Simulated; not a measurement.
# O2Na2H2GaSrCu2, r2SCAN: a self-consistent calculation at fixed positions

Program: an electronic-structure code (development build), plane waves with its own PAW datasets. The cell is a stack of two films. It was generated, and needn't be a real material.

## Input

Lengths are in Å, energies in eV and positions fractional. Keys for the starting density, mixing and convergence are left out.

```yaml
crystal:
  lattice:
    - [4.617437, 0.005557, -0.003653]
    - [-0.485625, 5.882266, -0.01004]
    - [-0.005068, -0.011336, 6.415618]
  atoms:
    - { symbol: O, position: [0.468841, 0.106881, 0.289636] }
    - { symbol: O, position: [0.163459, 0.642954, 0.138863] }
    - { symbol: Na, position: [0.691587, 0.699311, 0.092624] }
    - { symbol: Na, position: [0.931684, 0.052976, 0.300659] }
    - { symbol: H, position: [0.599762, 0.260945, 0.186374] }
    - { symbol: H, position: [0.024592, 0.50463, 0.256076] }
    - { symbol: Ga, position: [0.466677, 0.046944, 0.85374] }
    - { symbol: Sr, position: [0.964437, 0.517009, 0.846191] }
    - { symbol: Cu, position: [0.934786, 0.010291, 0.660137] }
    - { symbol: Cu, position: [0.441963, 0.794502, 0.502559] }
kpoints:
  mp_grid: { grid: [4, 3, 3], shift: [0.0, 0.0, 0.5] }
magnetization:
  spin_polarized: false
scf:
  occupations: { method: fermi_dirac }
  lower_state_search: "off"
hamiltonian:
  pseudopotentials: { kind: paw }
  xc: r2scan
basis:
  ecutwfc: 500
```

## Result

- Free energy: -24749.9561 eV per cell, -2474.9956 eV per atom (its zero depends on the PAW datasets)
- Energy extrapolated to zero smearing: -24749.9155 eV per cell
- Valence electrons: 93
- k-points at the start of the run: 19
- Spin: not polarised

Electrons near each atom are the smooth valence density's integral over a sphere (radii in Å: O 0.95, Na 1.40, H 0.66, Ga 1.40, Sr 1.40, Cu 1.40). The spheres may overlap, only waves up to 11 Å⁻¹ are summed, and the values aren't ionic charges.

| Atom | Electrons |
|---|---|
| O 1 | 5.55 |
| O 2 | 5.65 |
| Na 3 | 8.52 |
| Na 4 | 8.50 |
| H 5 | 0.64 |
| H 6 | 0.62 |
| Ga 7 | 11.82 |
| Sr 8 | 8.17 |
| Cu 9 | 18.37 |
| Cu 10 | 18.19 |

Long-wave Fourier components of the smooth valence density, as its integral over the cell times exp(-iG·r), in electrons:

| h k l | d, Å | Re | Im |
|---|---|---|---|
| 0 0 1 | 6.416 | -8.84 | 7.54 |
| 0 1 0 | 5.883 | 31.0 | 18.3 |
| 1 0 0 | 4.602 | -2.61 | 4.83 |
| 0 1 -1 | 4.344 | -21.6 | -17.6 |
| 0 1 1 | 4.328 | -14.8 | 3.83 |
| 1 -1 0 | 3.776 | -6.59 | 14.8 |
| 1 0 -1 | 3.743 | 5.02 | -2.75 |
| 1 0 1 | 3.736 | 0.64 | 10.6 |
| 1 1 0 | 3.490 | -0.48 | -6.11 |
| 1 -1 1 | 3.256 | -4.10 | -19.9 |
| 1 -1 -1 | 3.253 | -4.33 | -19.2 |
| 0 0 2 | 3.208 | -4.45 | -5.36 |
| 1 1 -1 | 3.070 | -21.2 | 10.8 |
| 1 1 1 | 3.061 | -21.0 | 10.9 |

This state isn't known to be the ground state.
